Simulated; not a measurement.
# Sr4GeSi7, a composed functional: a self-consistent calculation at fixed positions

Program: an electronic-structure code (development build), plane waves with its own PAW datasets. The cell is a crystal's, with a point defect. It was generated, and needn't be a real material.

## Input

Lengths are in Å, energies in eV and positions fractional. Keys for the starting density, mixing and convergence are left out.

```yaml
crystal:
  lattice:
    - [-0.019054, 7.269793, -0.196059]
    - [7.136411, -0.019054, 0.068968]
    - [1.73704, 1.932933, -4.466499]
  atoms:
    - { symbol: Sr, position: [0.007979, 0.012629, 0.954239] }
    - { symbol: Sr, position: [0.016462, 0.492538, 0.959809] }
    - { symbol: Sr, position: [0.481566, 0.003208, 0.949984] }
    - { symbol: Sr, position: [0.479313, 0.564915, 0.976197] }
    - { symbol: Ge, position: [0.226085, 0.154018, 0.284843] }
    - { symbol: Si, position: [0.166271, 0.625706, 0.356221] }
    - { symbol: Si, position: [0.676885, 0.160077, 0.275909] }
    - { symbol: Si, position: [0.669297, 0.665067, 0.313585] }
    - { symbol: Si, position: [0.298727, 0.357157, 0.697257] }
    - { symbol: Si, position: [0.345619, 0.855038, 0.681861] }
    - { symbol: Si, position: [0.89029, 0.342141, 0.644716] }
    - { symbol: Si, position: [0.836006, 0.798235, 0.676491] }
kpoints:
  mp_grid: { grid: [3, 3, 4], shift: [0.0, 0.5, 0.5] }
magnetization:
  spin_polarized: false
scf:
  occupations: { method: cold, width: 0.1175 }
  lower_state_search: "off"
hamiltonian:
  pseudopotentials: { kind: paw }
  xc:
    exchange: { pbe: { weight: 1.0, kappa: 1.018, mu: 0.219 } }
    correlation: pbe
basis:
  ecutwfc: 420
```

## Result

- Free energy: -22930.3733 eV per cell, -1910.8644 eV per atom (its zero depends on the PAW datasets)
- Energy extrapolated to zero smearing: -22930.3708 eV per cell
- Valence electrons: 82
- k-points at the start of the run: 18
- Spin: not polarised

Electrons near each atom are the smooth valence density's integral over a sphere (radii in Å: Sr 1.40, Ge 1.40, Si 1.40). The spheres may overlap, only waves up to 11 Å⁻¹ are summed, and the values aren't ionic charges.

| Atom | Electrons |
|---|---|
| Sr 1 | 8.43 |
| Sr 2 | 8.62 |
| Sr 3 | 8.52 |
| Sr 4 | 8.57 |
| Ge 5 | 12.96 |
| Si 6 | 3.45 |
| Si 7 | 3.08 |
| Si 8 | 3.08 |
| Si 9 | 3.41 |
| Si 10 | 3.39 |
| Si 11 | 3.25 |
| Si 12 | 3.18 |

Long-wave Fourier components of the smooth valence density, as its integral over the cell times exp(-iG·r), in electrons:

| h k l | d, Å | Re | Im |
|---|---|---|---|
| 0 1 0 | 6.663 | 4.95 | -5.80 |
| 1 0 0 | 6.596 | 1.97 | -14.0 |
| 1 -1 0 | 5.101 | 7.27 | 0.69 |
| 1 0 1 | 4.708 | -8.76 | 0.34 |
| 0 1 1 | 4.508 | -8.36 | -1.99 |
| 1 1 1 | 4.452 | -2.50 | 3.81 |
| 0 0 1 | 4.429 | 16.8 | -2.58 |
| 1 1 0 | 4.360 | -9.92 | -9.54 |
| 1 -1 1 | 3.433 | -6.57 | -5.06 |
| 2 0 1 | 3.425 | 13.4 | 15.9 |
| 0 2 0 | 3.331 | 12.0 | -13.1 |
| 2 0 0 | 3.298 | 6.31 | -0.84 |
| 0 2 1 | 3.288 | 4.42 | 4.74 |
| 1 -1 -1 | 3.262 | 3.28 | 11.7 |

This state isn't known to be the ground state.
